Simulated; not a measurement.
# Na2B2F8, PBE: a self-consistent calculation at fixed positions

Program: an electronic-structure code (development build), plane waves with its own PAW datasets. The cell matches entry 9007507 of the Crystallography Open Database, at 1.010 times its volume per atom.

## Input

Lengths are in Å, energies in eV and positions fractional. Keys for the starting density, mixing and convergence are left out.

```yaml
crystal:
  lattice:
    - [3.430201, 3.141759, 0.0]
    - [3.430201, -3.141759, 0.0]
    - [0.0, 0.0, -6.815046]
  atoms:
    - { symbol: Na, position: [0.6552, 0.3448, 0.75] }
    - { symbol: Na, position: [0.3448, 0.6552, 0.25] }
    - { symbol: B, position: [0.1608, 0.8392, 0.75] }
    - { symbol: B, position: [0.8392, 0.1608, 0.25] }
    - { symbol: F, position: [0.292, 0.708, 0.9154] }
    - { symbol: F, position: [0.708, 0.292, 0.4154] }
    - { symbol: F, position: [0.708, 0.292, 0.0846] }
    - { symbol: F, position: [0.292, 0.708, 0.5846] }
    - { symbol: F, position: [0.1956, 0.1332, 0.75] }
    - { symbol: F, position: [0.8044, 0.8668, 0.25] }
    - { symbol: F, position: [0.1332, 0.1956, 0.25] }
    - { symbol: F, position: [0.8668, 0.8044, 0.75] }
kpoints:
  mp_grid: { grid: [4, 4, 3], shift: [0.5, 0.5, 0.0] }
magnetization:
  spin_polarized: false
scf:
  occupations: { method: fermi_dirac }
  lower_state_search: "off"
hamiltonian:
  pseudopotentials: { kind: paw }
  xc: pbe
basis:
  ecutwfc: 420
```

## Result

- Free energy: -9764.7478 eV per cell, -813.7290 eV per atom (its zero depends on the PAW datasets)
- Energy extrapolated to zero smearing: -9764.7478 eV per cell
- Valence electrons: 80
- k-points at the start of the run: 12
- Spin: not polarised

Electrons near each atom are the smooth valence density's integral over a sphere (radii in Å: Na 1.40, B 1.15, F 0.96). The spheres may overlap, only waves up to 11 Å⁻¹ are summed, and the values aren't ionic charges.

| Atom | Electrons |
|---|---|
| Na 1 | 8.25 |
| Na 2 | 8.25 |
| B 3 | 6.23 |
| B 4 | 6.23 |
| F 5 | 6.85 |
| F 6 | 6.85 |
| F 7 | 6.85 |
| F 8 | 6.85 |
| F 9 | 6.85 |
| F 10 | 6.85 |
| F 11 | 6.85 |
| F 12 | 6.85 |

Long-wave Fourier components of the smooth valence density, as its integral over the cell times exp(-iG·r), in electrons:

| h k l | d, Å | Re | Im |
|---|---|---|---|
| 0 1 0 | 4.634 | -0.45 | 0.00 |
| 1 0 0 | 4.634 | -0.45 | 0.00 |
| 0 1 1 | 3.832 | -4.86 | 0.00 |
| 0 1 -1 | 3.832 | 4.86 | 0.00 |
| 1 0 1 | 3.832 | 4.86 | 0.00 |
| 1 0 -1 | 3.832 | -4.86 | 0.00 |
| 1 1 0 | 3.430 | 28.8 | 0.00 |
| 0 0 2 | 3.408 | -28.4 | 0.00 |
| 1 -1 0 | 3.142 | -4.65 | 0.00 |
| 1 -1 1 | 2.853 | 16.6 | 0.00 |
| 1 -1 -1 | 2.853 | -16.6 | 0.00 |
| 0 1 2 | 2.745 | -6.91 | 0.00 |
| 0 1 -2 | 2.745 | -6.91 | 0.00 |
| 1 0 2 | 2.745 | -6.91 | 0.00 |

This state isn't known to be the ground state.
